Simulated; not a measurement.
# ZrCu, ωPBEh: a self-consistent calculation at fixed positions

Program: an electronic-structure code (development build), plane waves with its own PAW datasets. The system is an isolated atom, molecule or cluster in a periodic box.

## Input

Lengths are in Å, energies in eV and positions fractional. Keys for the starting density, mixing and convergence are left out.

```yaml
crystal:
  lattice:
    - [14.808957, 0.0, 0.0]
    - [0.0, 12.065127, 0.0]
    - [0.0, 0.0, 10.682802]
  atoms:
    - { symbol: Zr, position: [0.652699816, 0.412822813, 0.474446307], spin: 2.0 }
    - { symbol: Cu, position: [0.347300184, 0.587177187, 0.525553693], spin: 1.0 }
kpoints:
  mp_grid: { grid: [1, 1, 1], shift: [0, 0, 0] }
magnetization:
  spin_polarized: true
scf:
  occupations: { method: fermi_dirac }
hamiltonian:
  pseudopotentials: { kind: paw }
  xc: wpbeh
basis:
  ecutwfc: 420
```

## Result

- Free energy: -10800.5616 eV per cell, -5400.2808 eV per atom (its zero depends on the PAW datasets)
- Energy extrapolated to zero smearing: -10800.5358 eV per cell
- Valence electrons: 31
- k-points at the start of the run: 1
- Spin: collinear
- Total spin moment of the cell: about 3.0 μB

Electrons near each atom are the smooth valence density's integral over a sphere (radii in Å: Zr 1.40, Cu 1.40). The spheres may overlap, only waves up to 11 Å⁻¹ are summed, and the values aren't ionic charges. The spin moments are the program's own, from other spheres that don't overlap.

| Atom | Electrons | Spin moment, μB |
|---|---|---|
| Zr 1 | 9.99 | 3.37 |
| Cu 2 | 17.95 | -0.77 |

Long-wave Fourier components of the smooth valence density, as its integral over the cell times exp(-iG·r), in electrons:

| h k l | d, Å | Re | Im |
|---|---|---|---|
| 1 0 0 | 14.809 | -17.4 | -5.98 |
| 0 1 0 | 12.065 | -25.6 | 3.84 |
| 0 0 1 | 10.683 | -29.3 | 1.19 |
| 1 1 0 | 9.354 | 26.9 | 3.01 |
| 1 -1 0 | 9.354 | 1.89 | 7.53 |
| 1 0 1 | 8.664 | 20.3 | 5.43 |
| 1 0 -1 | 8.664 | 12.7 | 6.83 |
| 0 1 1 | 7.998 | 21.9 | -4.98 |
| 0 1 -1 | 7.998 | 26.6 | -2.89 |
| 2 0 0 | 7.404 | -9.66 | 7.28 |
| 1 1 1 | 7.037 | -27.3 | -1.93 |
| 1 1 -1 | 7.037 | -23.7 | -4.21 |
| 1 -1 1 | 7.037 | -6.29 | -7.57 |
| 1 -1 -1 | 7.037 | 2.70 | -7.74 |

A later search on this cell and these settings reached a state 17 meV per atom lower, so the state above isn't the ground state.
